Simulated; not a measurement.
# AgSb2F12, PBE: a self-consistent calculation at fixed positions

Program: an electronic-structure code (development build), plane waves with its own PAW datasets. The cell is strained, with displaced atoms. It was generated, and needn't be a real material.

## Input

Lengths are in Å, energies in eV and positions fractional. Keys for the starting density, mixing and convergence are left out.

```yaml
crystal:
  lattice:
    - [5.241182, 0.030057, 0.025565]
    - [2.321442, 4.950603, -0.01629]
    - [0.205354, 2.245368, 8.364679]
  atoms:
    - { symbol: Ag, position: [0.492976, 0.502275, 0.49881] }
    - { symbol: Sb, position: [0.742858, 0.011149, 0.243928] }
    - { symbol: Sb, position: [0.26496, 0.000803, 0.755008] }
    - { symbol: F, position: [0.363051, 0.225178, 0.234291] }
    - { symbol: F, position: [0.648404, 0.773186, 0.781547] }
    - { symbol: F, position: [0.78034, 0.212231, 0.37328] }
    - { symbol: F, position: [0.243312, 0.772509, 0.621282] }
    - { symbol: F, position: [0.687326, 0.760225, 0.131001] }
    - { symbol: F, position: [0.302343, 0.257564, 0.86417] }
    - { symbol: F, position: [0.776311, 0.238716, 0.065046] }
    - { symbol: F, position: [0.203396, 0.747499, 0.947306] }
    - { symbol: F, position: [0.707445, 0.792251, 0.428703] }
    - { symbol: F, position: [0.331234, 0.20894, 0.576903] }
    - { symbol: F, position: [0.126739, 0.789601, 0.289023] }
    - { symbol: F, position: [0.874682, 0.195416, 0.712362] }
kpoints:
  mp_grid: { grid: [4, 4, 2], shift: [0.0, 0.5, 0.0] }
magnetization:
  spin_polarized: false
scf:
  occupations: { method: fermi_dirac }
  lower_state_search: "off"
hamiltonian:
  pseudopotentials: { kind: paw }
  xc: pbe
basis:
  ecutwfc: 420
```

## Result

- Free energy: -30254.3521 eV per cell, -2016.9568 eV per atom (its zero depends on the PAW datasets)
- Energy extrapolated to zero smearing: -30254.2514 eV per cell
- Valence electrons: 133
- k-points at the start of the run: 16
- Spin: not polarised

Electrons near each atom are the smooth valence density's integral over a sphere (radii in Å: Ag 1.40, Sb 1.40, F 0.96). The spheres may overlap, only waves up to 11 Å⁻¹ are summed, and the values aren't ionic charges.

| Atom | Electrons |
|---|---|
| Ag 1 | 17.91 |
| Sb 2 | 15.09 |
| Sb 3 | 14.44 |
| F 4 | 6.78 |
| F 5 | 6.75 |
| F 6 | 6.81 |
| F 7 | 6.77 |
| F 8 | 6.66 |
| F 9 | 6.68 |
| F 10 | 6.77 |
| F 11 | 6.62 |
| F 12 | 6.81 |
| F 13 | 6.84 |
| F 14 | 6.78 |
| F 15 | 6.75 |

Long-wave Fourier components of the smooth valence density, as the integral over the cell of the density times exp(-iG·r), in electrons:

| h k l | d, Å | Re | Im |
|---|---|---|---|
| 0 0 1 | 8.376 | -17.8 | -0.56 |
| 0 1 0 | 4.776 | 18.7 | -0.30 |
| 1 0 0 | 4.716 | -21.1 | 0.14 |
| 0 1 1 | 4.693 | 11.7 | -0.28 |
| 1 1 0 | 4.466 | 15.2 | 4.18 |
| 1 0 -1 | 4.266 | -15.3 | 1.85 |
| 1 1 1 | 4.227 | 15.2 | -2.64 |
| 0 0 2 | 4.188 | -13.7 | 0.38 |
| 1 0 1 | 3.968 | 43.1 | 0.04 |
| 0 1 -1 | 3.759 | 10.1 | 0.78 |
| 1 1 -1 | 3.707 | -40.0 | 1.52 |
| 0 1 2 | 3.640 | -38.8 | 2.00 |
| 1 1 2 | 3.327 | 12.7 | -0.32 |
| 1 0 -2 | 3.272 | -13.3 | -2.35 |

This state isn't known to be the ground state.
